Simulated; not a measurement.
# Er4S12, LDA: a self-consistent calculation at fixed positions

Program: an electronic-structure code (development build), plane waves with its own PAW datasets. The cell is a known structure type with other elements put in, then strained and with its atoms displaced. It was generated, and needn't be a real material.

## Input

Lengths are in Å, energies in eV and positions fractional. Keys for the starting density, mixing and convergence are left out.

```yaml
crystal:
  lattice:
    - [7.275035, 0.09271, -0.331557]
    - [0.099918, 8.178043, -0.089307]
    - [-0.228571, -0.057126, 5.130335]
  atoms:
    - { symbol: Er, position: [0.410504, 0.242327, 0.063322] }
    - { symbol: Er, position: [0.10529, 0.759104, 0.543205] }
    - { symbol: Er, position: [0.895922, 0.246776, 0.425021] }
    - { symbol: Er, position: [0.64041, 0.761713, 0.903044] }
    - { symbol: S, position: [0.503342, 0.224252, 0.57643] }
    - { symbol: S, position: [0.965961, 0.718485, 0.050443] }
    - { symbol: S, position: [0.016461, 0.237713, 0.87619] }
    - { symbol: S, position: [0.481232, 0.780823, 0.402813] }
    - { symbol: S, position: [0.14117, 0.072511, 0.285702] }
    - { symbol: S, position: [0.316161, 0.947807, 0.839229] }
    - { symbol: S, position: [0.665139, 0.447398, 0.123043] }
    - { symbol: S, position: [0.86817, 0.585195, 0.616147] }
    - { symbol: S, position: [0.804342, 0.958818, 0.584708] }
    - { symbol: S, position: [0.676137, 0.061713, 0.11142] }
    - { symbol: S, position: [0.336832, 0.568889, 0.848096] }
    - { symbol: S, position: [0.170733, 0.439118, 0.372935] }
kpoints:
  mp_grid: { grid: [3, 3, 4], shift: [0.5, 0.0, 0.0] }
magnetization:
  spin_polarized: false
scf:
  occupations: { method: cold, width: 0.0151 }
  lower_state_search: "off"
hamiltonian:
  pseudopotentials: { kind: paw }
  xc: lda
basis:
  ecutwfc: 420
```

## Result

- Free energy: -57891.2300 eV per cell, -3618.2019 eV per atom (its zero depends on the PAW datasets)
- Energy extrapolated to zero smearing: -57891.2303 eV per cell
- Valence electrons: 160
- k-points at the start of the run: 19
- Spin: not polarised

Electrons near each atom are the smooth valence density's integral over a sphere (radii in Å: Er 1.40, S 1.32). The spheres may overlap, only waves up to 11 Å⁻¹ are summed, and the values aren't ionic charges.

| Atom | Electrons |
|---|---|
| Er 1 | 20.31 |
| Er 2 | 20.34 |
| Er 3 | 20.40 |
| Er 4 | 20.26 |
| S 5 | 5.10 |
| S 6 | 5.25 |
| S 7 | 5.17 |
| S 8 | 5.05 |
| S 9 | 5.22 |
| S 10 | 5.16 |
| S 11 | 5.18 |
| S 12 | 5.30 |
| S 13 | 5.17 |
| S 14 | 5.31 |
| S 15 | 5.08 |
| S 16 | 5.10 |

Long-wave Fourier components of the smooth valence density, as its integral over the cell times exp(-iG·r), in electrons:

| h k l | d, Å | Re | Im |
|---|---|---|---|
| 0 1 0 | 8.175 | 5.81 | -0.25 |
| 1 0 0 | 7.252 | 3.15 | 4.82 |
| 1 1 0 | 5.489 | -4.95 | 4.92 |
| 1 -1 0 | 5.363 | -0.15 | -2.33 |
| 0 0 1 | 5.114 | -1.99 | 0.36 |
| 0 1 -1 | 4.376 | 30.4 | -3.44 |
| 1 0 -1 | 4.367 | -43.1 | 6.29 |
| 0 1 1 | 4.296 | -30.4 | -3.07 |
| 0 2 0 | 4.087 | -61.1 | -2.46 |
| 1 0 1 | 4.013 | -46.0 | 0.22 |
| 1 1 -1 | 3.904 | -34.0 | 7.98 |
| 1 -1 -1 | 3.803 | 34.9 | -8.99 |
| 2 0 0 | 3.626 | 12.3 | -0.81 |
| 1 -1 1 | 3.607 | 30.0 | -1.60 |

This state isn't known to be the ground state.
